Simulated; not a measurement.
# Ce2As2, PBE +U: a self-consistent calculation at fixed positions

Program: an electronic-structure code (development build), plane waves with its own PAW datasets. The cell matches entry 9008610 of the Crystallography Open Database, at 1.030 times its volume per atom.

## Input

Lengths are in Å, energies in eV and positions fractional. Keys for the starting density, mixing and convergence are left out.

```yaml
crystal:
  lattice:
    - [0.0, 3.06022245, 3.06022245]
    - [3.06022245, 0.0, 3.06022245]
    - [6.12044491, 6.12044491, 0.0]
  atoms:
    - { symbol: Ce, position: [0.0, 0.0, 0.0], spin: 1.0 }
    - { symbol: Ce, position: [0.0, 0.0, 0.5], spin: -1.0 }
    - { symbol: As, position: [0.5, 0.5, 0.25] }
    - { symbol: As, position: [0.5, 0.5, 0.75] }
kpoints:
  mp_grid: { grid: [5, 5, 3], shift: [0.0, 0.0, 0.0] }
magnetization:
  spin_polarized: true
scf:
  occupations: { method: fermi_dirac }
hamiltonian:
  pseudopotentials: { kind: paw }
  xc: pbe
  hubbard:
    projectors: all-electron-ortho-atomic
    sites: [{ species: Ce, l: f, u_eff: 7.1 }]
basis:
  ecutwfc: 420
```

## Result

- Free energy: -22867.9038 eV per cell, -5716.9759 eV per atom (its zero depends on the PAW datasets)
- Energy extrapolated to zero smearing: -22867.8944 eV per cell
- Valence electrons: 54
- k-points at the start of the run: 24
- Spin: collinear
- Total spin moment of the cell: about 0.0 μB

Electrons near each atom are the smooth valence density's integral over a sphere (radii in Å: Ce 1.40, As 1.40). The spheres may overlap, only waves up to 11 Å⁻¹ are summed, and the values aren't ionic charges. The spin moments are the program's own, from other spheres that don't overlap.

| Atom | Electrons | Spin moment, μB |
|---|---|---|
| Ce 1 | 9.25 | 0.99 |
| Ce 2 | 9.25 | -0.99 |
| As 3 | 14.16 | 0.00 |
| As 4 | 14.16 | 0.00 |

Long-wave Fourier components of the smooth valence density, as its integral over the cell times exp(-iG·r), in electrons:

| h k l | d, Å | Re | Im |
|---|---|---|---|
| 0 0 2 | 3.534 | -10.8 | 0.00 |
| 0 1 0 | 3.534 | -10.8 | 0.00 |
| 1 1 2 | 3.534 | -10.8 | 0.00 |
| 1 0 0 | 3.534 | -10.8 | 0.00 |
| 0 1 2 | 3.060 | 29.9 | 0.00 |
| 1 0 2 | 3.060 | 29.9 | 0.00 |
| 1 1 0 | 3.060 | 29.9 | 0.00 |
| 1 1 4 | 2.164 | 19.6 | 0.00 |
| 0 1 -2 | 2.164 | 19.6 | 0.00 |
| 1 0 -2 | 2.164 | 19.6 | 0.00 |
| 1 2 2 | 2.164 | 19.6 | 0.00 |
| 1 -1 0 | 2.164 | 19.6 | 0.00 |
| 2 1 2 | 2.164 | 19.6 | 0.00 |
| 0 1 4 | 1.845 | -10.9 | 0.00 |

This state isn't known to be the ground state. An open f shell has many self-consistent states, and a run often ends in a higher one.
